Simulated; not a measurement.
# O6Lu2B2, BLYP with spin-orbit coupling: a self-consistent calculation at fixed positions

Program: an electronic-structure code (development build), plane waves with its own PAW datasets. The cell is a known structure type with other elements put in, at an estimated volume. It was generated, and needn't be a real material.

## Input

Lengths are in Å, energies in eV and positions fractional. Keys for the starting density, mixing and convergence are left out.

```yaml
crystal:
  lattice:
    - [2.500105, 4.330309, 0.0]
    - [-2.500105, 4.330309, 0.0]
    - [0.0, -2.886869, 5.332855]
  atoms:
    - { symbol: O, position: [0.95163, 0.25, 0.75] }
    - { symbol: O, position: [0.54837, 0.95163, 0.75] }
    - { symbol: O, position: [0.25, 0.54837, 0.75] }
    - { symbol: O, position: [0.04837, 0.75, 0.25] }
    - { symbol: O, position: [0.45163, 0.04837, 0.25] }
    - { symbol: O, position: [0.75, 0.45163, 0.25] }
    - { symbol: Lu, position: [0.0, 0.0, 0.0] }
    - { symbol: Lu, position: [0.5, 0.5, 0.5] }
    - { symbol: B, position: [0.25, 0.25, 0.75] }
    - { symbol: B, position: [0.75, 0.75, 0.25] }
kpoints:
  mp_grid: { grid: [4, 4, 4], shift: [0.0, 0.0, 0.5] }
magnetization:
  noncollinear: true
  spin_orbit: true
scf:
  occupations: { method: fermi_dirac }
hamiltonian:
  pseudopotentials: { kind: paw_fr }
  xc: blyp
basis:
  ecutwfc: 420
```

## Result

- Free energy: -33291.1238 eV per cell, -3329.1124 eV per atom (its zero depends on the PAW datasets)
- Energy extrapolated to zero smearing: -33291.1238 eV per cell
- Valence electrons: 92
- k-points at the start of the run: 64 (the crystal's symmetry wasn't imposed)
- Spin: spinor wavefunctions, with every site's spin moment under 0.01 μB

Electrons near each atom are the smooth valence density's integral over a sphere (radii in Å: O 0.95, Lu 1.40, B 1.15). The spheres may overlap, only waves up to 11 Å⁻¹ are summed, and the values aren't ionic charges.

| Atom | Electrons |
|---|---|
| O 1 | 5.84 |
| O 2 | 5.84 |
| O 3 | 5.84 |
| O 4 | 5.84 |
| O 5 | 5.84 |
| O 6 | 5.84 |
| Lu 7 | 23.11 |
| Lu 8 | 23.11 |
| B 9 | 4.03 |
| B 10 | 4.03 |

Long-wave Fourier components of the smooth valence density, as its integral over the cell times exp(-iG·r), in electrons:

| h k l | d, Å | Re | Im |
|---|---|---|---|
| 1 1 0 | 3.808 | 31.4 | 0.00 |
| 0 1 -1 | 3.808 | 31.4 | 0.00 |
| 1 0 -1 | 3.808 | 31.4 | 0.00 |
| 0 1 1 | 2.938 | 39.8 | 0.00 |
| 1 0 1 | 2.938 | 39.8 | 0.00 |
| 1 1 -2 | 2.938 | 39.8 | 0.00 |
| 0 0 2 | 2.666 | 5.01 | 0.00 |
| 1 2 -1 | 2.500 | 20.9 | 0.00 |
| 2 1 -1 | 2.500 | 20.9 | 0.00 |
| 1 -1 0 | 2.500 | 20.9 | 0.00 |
| 1 2 0 | 2.264 | -17.8 | 0.00 |
| 2 1 0 | 2.264 | 17.8 | 0.00 |
| 1 -1 1 | 2.264 | -17.8 | 0.00 |
| 1 -1 -1 | 2.264 | 17.8 | 0.00 |

This state isn't known to be the ground state.
